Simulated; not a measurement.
# Mn10C4, PBE: a self-consistent calculation at fixed positions

Program: an electronic-structure code (development build), plane waves with its own PAW datasets. The cell is strained, with displaced atoms. It was generated, and needn't be a real material.

## Input

Lengths are in Å, energies in eV and positions fractional. Keys for the starting density, mixing and convergence are left out.

```yaml
crystal:
  lattice:
    - [0.002731, 4.694058, 0.002163]
    - [5.942153, -2.343553, -0.075015]
    - [0.761161, -0.001974, -5.098538]
  atoms:
    - { symbol: Mn, position: [0.231335, 0.213797, 0.617527] }
    - { symbol: Mn, position: [0.003214, 0.815591, 0.920746] }
    - { symbol: Mn, position: [0.776224, 0.803323, 0.444138] }
    - { symbol: Mn, position: [0.989954, 0.204681, 0.046978] }
    - { symbol: Mn, position: [0.78047, 0.402929, 0.717591] }
    - { symbol: Mn, position: [0.33432, 0.560758, 0.792224] }
    - { symbol: Mn, position: [0.209448, 0.593141, 0.299734] }
    - { symbol: Mn, position: [0.661086, 0.458511, 0.240695] }
    - { symbol: Mn, position: [0.606046, 0.993473, 0.770525] }
    - { symbol: Mn, position: [0.437519, 0.03326, 0.199041] }
    - { symbol: C, position: [0.4178, 0.250292, 0.921346] }
    - { symbol: C, position: [0.147735, 0.744682, 0.591594] }
    - { symbol: C, position: [0.642706, 0.778591, 0.098069] }
    - { symbol: C, position: [0.809658, 0.237225, 0.409075] }
kpoints:
  mp_grid: { grid: [4, 3, 4], shift: [0.0, 0.0, 0.0] }
magnetization:
  spin_polarized: false
scf:
  occupations: { method: tetrahedron }
  lower_state_search: "off"
hamiltonian:
  pseudopotentials: { kind: paw }
  xc: pbe
basis:
  ecutwfc: 420
```

## Result

- Free energy: -39988.9684 eV per cell, -2856.3549 eV per atom (its zero depends on the PAW datasets)
- Valence electrons: 166
- k-points at the start of the run: 26
- Spin: not polarised

Electrons near each atom are the smooth valence density's integral over a sphere (radii in Å: Mn 1.40, C 1.06). The spheres may overlap, only waves up to 11 Å⁻¹ are summed, and the values aren't ionic charges.

| Atom | Electrons |
|---|---|
| Mn 1 | 15.19 |
| Mn 2 | 15.27 |
| Mn 3 | 15.10 |
| Mn 4 | 15.14 |
| Mn 5 | 15.48 |
| Mn 6 | 15.25 |
| Mn 7 | 15.06 |
| Mn 8 | 15.25 |
| Mn 9 | 15.15 |
| Mn 10 | 15.18 |
| C 11 | 4.27 |
| C 12 | 3.91 |
| C 13 | 4.04 |
| C 14 | 3.84 |

Long-wave Fourier components of the smooth valence density, as its integral over the cell times exp(-iG·r), in electrons:

| h k l | d, Å | Re | Im |
|---|---|---|---|
| 0 1 0 | 5.867 | -3.76 | -2.01 |
| 0 0 1 | 5.089 | 5.45 | 6.93 |
| 1 0 0 | 4.360 | -1.92 | 4.66 |
| 1 -1 0 | 4.356 | -2.03 | 1.70 |
| 0 1 1 | 4.190 | 15.0 | -1.25 |
| 0 1 -1 | 3.572 | 2.82 | -6.49 |
| 1 -1 -1 | 3.413 | 1.27 | -2.58 |
| 1 0 1 | 3.411 | 7.59 | 0.74 |
| 1 0 -1 | 3.219 | 2.40 | -6.11 |
| 1 -1 1 | 3.215 | -11.9 | 4.23 |
| 1 1 0 | 3.007 | -5.47 | 6.76 |
| 1 -2 0 | 3.003 | 1.57 | -1.89 |
| 0 2 0 | 2.934 | 1.60 | -0.98 |
| 1 1 1 | 2.740 | 4.86 | -1.82 |

This state isn't known to be the ground state.
